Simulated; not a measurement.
# BiKF6, a composed functional: a self-consistent calculation at fixed positions

Program: an electronic-structure code (development build), plane waves with its own PAW datasets. The cell is a known structure type with other elements put in, at an estimated volume. It was generated, and needn't be a real material.

## Input

Lengths are in Å, energies in eV and positions fractional. Keys for the starting density, mixing and convergence are left out.

```yaml
crystal:
  lattice:
    - [5.688235, 0.0, 0.0]
    - [-2.844117, 4.926159, 0.0]
    - [0.0, -3.284103, 5.256863]
  atoms:
    - { symbol: Bi, position: [0.0, 0.0, 0.0] }
    - { symbol: K, position: [0.5, 0.0, 0.5] }
    - { symbol: F, position: [0.399, 0.214, 0.24] }
    - { symbol: F, position: [0.026, 0.425, 0.24] }
    - { symbol: F, position: [0.815, 0.841, 0.24] }
    - { symbol: F, position: [0.601, 0.786, 0.76] }
    - { symbol: F, position: [0.974, 0.575, 0.76] }
    - { symbol: F, position: [0.185, 0.159, 0.76] }
kpoints:
  mp_grid: { grid: [2, 3, 2], shift: [0, 0, 0] }
magnetization:
  spin_polarized: false
scf:
  occupations: { method: fermi_dirac }
hamiltonian:
  pseudopotentials: { kind: paw }
  xc: { exchange: pbe, correlation: pbe, exx: { coeff: 0.351 } }
basis:
  ecutwfc: 420
```

## Result

The hybrid ran on the mesh above. Its free energy and density were then corrected to a 4×4×4 mesh, by adding the change that a PBE run showed between the two meshes.

- Free energy: -18785.7076 eV per cell, -2348.2135 eV per atom (its zero depends on the PAW datasets)
- Valence electrons: 66
- k-points at the start of the run: 8
- Spin: not polarised

Electrons near each atom are the smooth valence density's integral over a sphere (radii in Å: Bi 1.40, K 1.40, F 0.96). The spheres may overlap, only waves up to 11 Å⁻¹ are summed, and the values aren't ionic charges.

| Atom | Electrons |
|---|---|
| Bi 1 | 12.71 |
| K 2 | 7.84 |
| F 3 | 6.68 |
| F 4 | 6.68 |
| F 5 | 6.68 |
| F 6 | 6.68 |
| F 7 | 6.68 |
| F 8 | 6.68 |

Long-wave Fourier components of the smooth valence density, as the integral over the cell of the density times exp(-iG·r), in electrons:

| h k l | d, Å | Re | Im |
|---|---|---|---|
| 0 0 1 | 5.257 | 6.63 | 0.00 |
| 0 1 -1 | 4.702 | 11.3 | 0.00 |
| 1 0 0 | 4.702 | 11.3 | 0.00 |
| 1 -1 0 | 4.702 | 11.3 | 0.00 |
| 0 1 0 | 4.178 | 14.7 | 0.00 |
| 1 0 -1 | 4.178 | 14.7 | 0.00 |
| 1 -1 1 | 4.178 | 14.7 | 0.00 |
| 1 0 1 | 3.078 | 15.2 | 0.00 |
| 1 -1 -1 | 3.078 | 15.2 | 0.00 |
| 0 1 -2 | 3.078 | 15.2 | 0.00 |
| 1 -2 1 | 2.844 | -1.91 | 0.00 |
| 1 1 -1 | 2.844 | -1.91 | 0.00 |
| 2 -1 0 | 2.844 | -1.91 | 0.00 |
| 0 1 1 | 2.656 | -3.89 | 0.00 |

This state isn't known to be the ground state.
